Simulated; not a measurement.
# Si2O6Eu4, PBE: a self-consistent calculation at fixed positions

Program: an electronic-structure code (development build), plane waves with its own PAW datasets. The cell is a known structure type with other elements put in, then strained and with its atoms displaced. It was generated, and needn't be a real material.

## Input

Lengths are in Å, energies in eV and positions fractional. Keys for the starting density, mixing and convergence are left out.

```yaml
crystal:
  lattice:
    - [0.00104, 6.728087, -0.000306]
    - [5.830402, -3.363143, -0.002189]
    - [0.00216, 0.000245, -5.379559]
  atoms:
    - { symbol: Si, position: [0.172858, 0.01296, 0.444956] }
    - { symbol: Si, position: [0.82758, 0.991882, 0.940282] }
    - { symbol: O, position: [0.402758, 0.257326, 0.523923] }
    - { symbol: O, position: [0.608424, 0.772634, 0.005052] }
    - { symbol: O, position: [0.167334, 0.748159, 0.485699] }
    - { symbol: O, position: [0.859065, 0.279261, 0.017695] }
    - { symbol: Eu, position: [0.517526, 0.331405, 0.995493] }
    - { symbol: Eu, position: [0.514766, 0.673554, 0.487477] }
    - { symbol: Eu, position: [0.180946, 0.669, 0.019773] }
    - { symbol: Eu, position: [0.823818, 0.326179, 0.501174] }
    - { symbol: O, position: [0.061842, 0.990289, 0.110786] }
    - { symbol: O, position: [0.917637, 0.008007, 0.611736] }
kpoints:
  mp_grid: { grid: [3, 3, 4], shift: [0.0, 0.0, 0.5] }
magnetization:
  spin_polarized: false
scf:
  occupations: { method: fermi_dirac }
  lower_state_search: "off"
hamiltonian:
  pseudopotentials: { kind: paw }
  xc: pbe
basis:
  ecutwfc: 420
```

## Result

- Free energy: -39724.2957 eV per cell, -3310.3580 eV per atom (its zero depends on the PAW datasets)
- Energy extrapolated to zero smearing: -39722.7030 eV per cell
- Valence electrons: 112
- k-points at the start of the run: 18
- Spin: not polarised

Electrons near each atom are the smooth valence density's integral over a sphere (radii in Å: Si 1.40, O 0.95, Eu 1.40). The spheres may overlap, only waves up to 11 Å⁻¹ are summed, and the values aren't ionic charges.

| Atom | Electrons |
|---|---|
| Si 1 | 4.88 |
| Si 2 | 5.63 |
| O 3 | 5.74 |
| O 4 | 5.86 |
| O 5 | 5.66 |
| O 6 | 5.64 |
| Eu 7 | 14.81 |
| Eu 8 | 14.81 |
| Eu 9 | 14.80 |
| Eu 10 | 14.80 |
| O 11 | 5.70 |
| O 12 | 5.70 |

Long-wave Fourier components of the smooth valence density, as its integral over the cell times exp(-iG·r), in electrons:

| h k l | d, Å | Re | Im |
|---|---|---|---|
| 0 1 0 | 5.831 | -11.0 | 0.03 |
| 1 0 0 | 5.829 | -6.05 | 3.14 |
| 1 -1 0 | 5.827 | -6.10 | 0.63 |
| 0 0 1 | 5.380 | -0.01 | -2.69 |
| 0 1 1 | 3.955 | 3.10 | 1.72 |
| 1 0 1 | 3.954 | -4.09 | -8.38 |
| 1 -1 -1 | 3.953 | 0.34 | -9.64 |
| 0 1 -1 | 3.952 | -4.08 | -0.45 |
| 1 0 -1 | 3.952 | 5.57 | -5.95 |
| 1 -1 1 | 3.952 | -4.16 | -5.39 |
| 1 1 0 | 3.366 | 33.4 | -1.05 |
| 1 -2 0 | 3.365 | 36.2 | 0.05 |
| 2 -1 0 | 3.364 | -31.2 | 3.31 |
| 0 2 0 | 2.916 | -27.4 | 3.18 |

This state isn't known to be the ground state.
